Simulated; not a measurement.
# CuCoBr2, PBE: a self-consistent calculation at fixed positions

Program: an electronic-structure code (development build), plane waves with its own PAW datasets. The cell is a known structure type with other elements put in, then strained and with its atoms displaced. It was generated, and needn't be a real material.

## Input

Lengths are in Å, energies in eV and positions fractional. Keys for the starting density, mixing and convergence are left out.

```yaml
crystal:
  lattice:
    - [0.934864, -3.652299, 0.077952]
    - [0.957, -1.640861, -3.256627]
    - [7.235884, 3.655652, -0.129874]
  atoms:
    - { symbol: Cu, position: [0.020105, 0.974258, 0.011717] }
    - { symbol: Co, position: [0.971498, 0.586503, 0.532391] }
    - { symbol: Br, position: [0.270218, 0.858089, 0.378213] }
    - { symbol: Br, position: [0.808051, 0.110233, 0.627353] }
kpoints:
  mp_grid: { grid: [6, 6, 3], shift: [0.5, 0.0, 0.0] }
magnetization:
  spin_polarized: false
scf:
  occupations: { method: fermi_dirac }
  lower_state_search: "off"
hamiltonian:
  pseudopotentials: { kind: paw }
  xc: pbe
basis:
  ecutwfc: 420
```

## Result

- Free energy: -17314.2677 eV per cell, -4328.5669 eV per atom (its zero depends on the PAW datasets)
- Energy extrapolated to zero smearing: -17314.2138 eV per cell
- Valence electrons: 50
- k-points at the start of the run: 54
- Spin: not polarised

Electrons near each atom are the smooth valence density's integral over a sphere (radii in Å: Cu 1.40, Co 1.39, Br 1.40). The spheres may overlap, only waves up to 11 Å⁻¹ are summed, and the values aren't ionic charges.

| Atom | Electrons |
|---|---|
| Cu 1 | 17.90 |
| Co 2 | 17.26 |
| Br 3 | 6.21 |
| Br 4 | 6.58 |

Long-wave Fourier components of the smooth valence density, as its integral over the cell times exp(-iG·r), in electrons:

| h k l | d, Å | Re | Im |
|---|---|---|---|
| 0 0 1 | 7.805 | -6.34 | 2.06 |
| 0 0 2 | 3.902 | 28.8 | -7.90 |
| 1 0 -1 | 3.298 | 6.85 | -6.66 |
| 0 1 0 | 3.287 | 8.22 | 9.74 |
| 0 1 1 | 3.229 | 24.5 | -7.57 |
| 1 0 0 | 3.214 | 28.4 | 0.26 |
| 1 1 0 | 3.212 | 7.72 | 4.45 |
| 1 1 -1 | 3.084 | 26.6 | -0.36 |
| 1 0 -2 | 2.889 | 19.5 | 8.28 |
| 1 1 1 | 2.867 | 19.6 | -6.38 |
| 0 1 -1 | 2.863 | 20.4 | -1.47 |
| 0 1 2 | 2.752 | 3.73 | 9.82 |
| 1 0 1 | 2.726 | -1.84 | -1.56 |
| 1 1 -2 | 2.616 | -0.83 | 2.27 |

This state isn't known to be the ground state.
